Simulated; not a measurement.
# Rh6P6Ca3, PBE: a self-consistent calculation at fixed positions

Program: an electronic-structure code (development build), plane waves with its own PAW datasets. The cell is a known structure type with other elements put in, then strained and with its atoms displaced. It was generated, and needn't be a real material.

## Input

Lengths are in Å, energies in eV and positions fractional. Keys for the starting density, mixing and convergence are left out.

```yaml
crystal:
  lattice:
    - [6.653968, -0.014055, -0.014562]
    - [-3.339156, 5.773364, -0.009116]
    - [-0.01549, -0.02014, 7.210903]
  atoms:
    - { symbol: Rh, position: [0.142553, 0.013754, 0.165773] }
    - { symbol: Rh, position: [0.99434, 0.120778, 0.828188] }
    - { symbol: Rh, position: [0.86026, 0.835519, 0.515831] }
    - { symbol: Rh, position: [0.504867, 0.98744, 0.65049] }
    - { symbol: Rh, position: [0.997703, 0.508556, 0.341172] }
    - { symbol: Rh, position: [0.472627, 0.467158, 0.002863] }
    - { symbol: P, position: [0.222414, 0.898191, 0.452945] }
    - { symbol: P, position: [0.104984, 0.337059, 0.11724] }
    - { symbol: P, position: [0.654546, 0.764099, 0.794848] }
    - { symbol: P, position: [0.885254, 0.220946, 0.551078] }
    - { symbol: P, position: [0.32619, 0.106394, 0.871923] }
    - { symbol: P, position: [0.757574, 0.661436, 0.213228] }
    - { symbol: Ca, position: [0.595044, 0.982761, 0.16187] }
    - { symbol: Ca, position: [0.023231, 0.626071, 0.838806] }
    - { symbol: Ca, position: [0.431021, 0.407665, 0.511736] }
kpoints:
  mp_grid: { grid: [3, 3, 3], shift: [0.0, 0.0, 0.0] }
magnetization:
  spin_polarized: false
scf:
  occupations: { method: fermi_dirac }
  lower_state_search: "off"
hamiltonian:
  pseudopotentials: { kind: paw }
  xc: pbe
basis:
  ecutwfc: 420
```

## Result

- Free energy: -48416.0139 eV per cell, -3227.7343 eV per atom (its zero depends on the PAW datasets)
- Energy extrapolated to zero smearing: -48415.9537 eV per cell
- Valence electrons: 162
- k-points at the start of the run: 14
- Spin: not polarised

Electrons near each atom are the smooth valence density's integral over a sphere (radii in Å: Rh 1.40, P 1.39, Ca 1.40). The spheres may overlap, only waves up to 11 Å⁻¹ are summed, and the values aren't ionic charges.

| Atom | Electrons |
|---|---|
| Rh 1 | 16.48 |
| Rh 2 | 16.59 |
| Rh 3 | 16.54 |
| Rh 4 | 16.61 |
| Rh 5 | 16.49 |
| Rh 6 | 16.66 |
| P 7 | 5.16 |
| P 8 | 5.00 |
| P 9 | 5.00 |
| P 10 | 4.92 |
| P 11 | 5.07 |
| P 12 | 4.87 |
| Ca 13 | 8.42 |
| Ca 14 | 8.44 |
| Ca 15 | 8.46 |

Long-wave Fourier components of the smooth valence density, as its integral over the cell times exp(-iG·r), in electrons:

| h k l | d, Å | Re | Im |
|---|---|---|---|
| 0 0 1 | 7.211 | -1.65 | 1.96 |
| 1 -1 0 | 5.774 | 19.5 | -3.05 |
| 0 1 0 | 5.766 | 17.2 | 2.36 |
| 1 0 0 | 5.753 | 15.7 | -1.54 |
| 0 1 -1 | 4.516 | -7.93 | -27.8 |
| 1 0 -1 | 4.511 | 0.62 | -4.57 |
| 1 -1 -1 | 4.509 | 28.5 | 0.50 |
| 1 -1 1 | 4.505 | 4.47 | 4.63 |
| 0 1 1 | 4.491 | -1.89 | -0.37 |
| 1 0 1 | 4.483 | -12.4 | -24.5 |
| 0 0 2 | 3.605 | 3.07 | -4.64 |
| 1 -2 0 | 3.335 | -10.5 | 7.35 |
| 2 -1 0 | 3.327 | -11.5 | -3.97 |
| 1 1 0 | 3.322 | -11.2 | 3.99 |

This state isn't known to be the ground state.
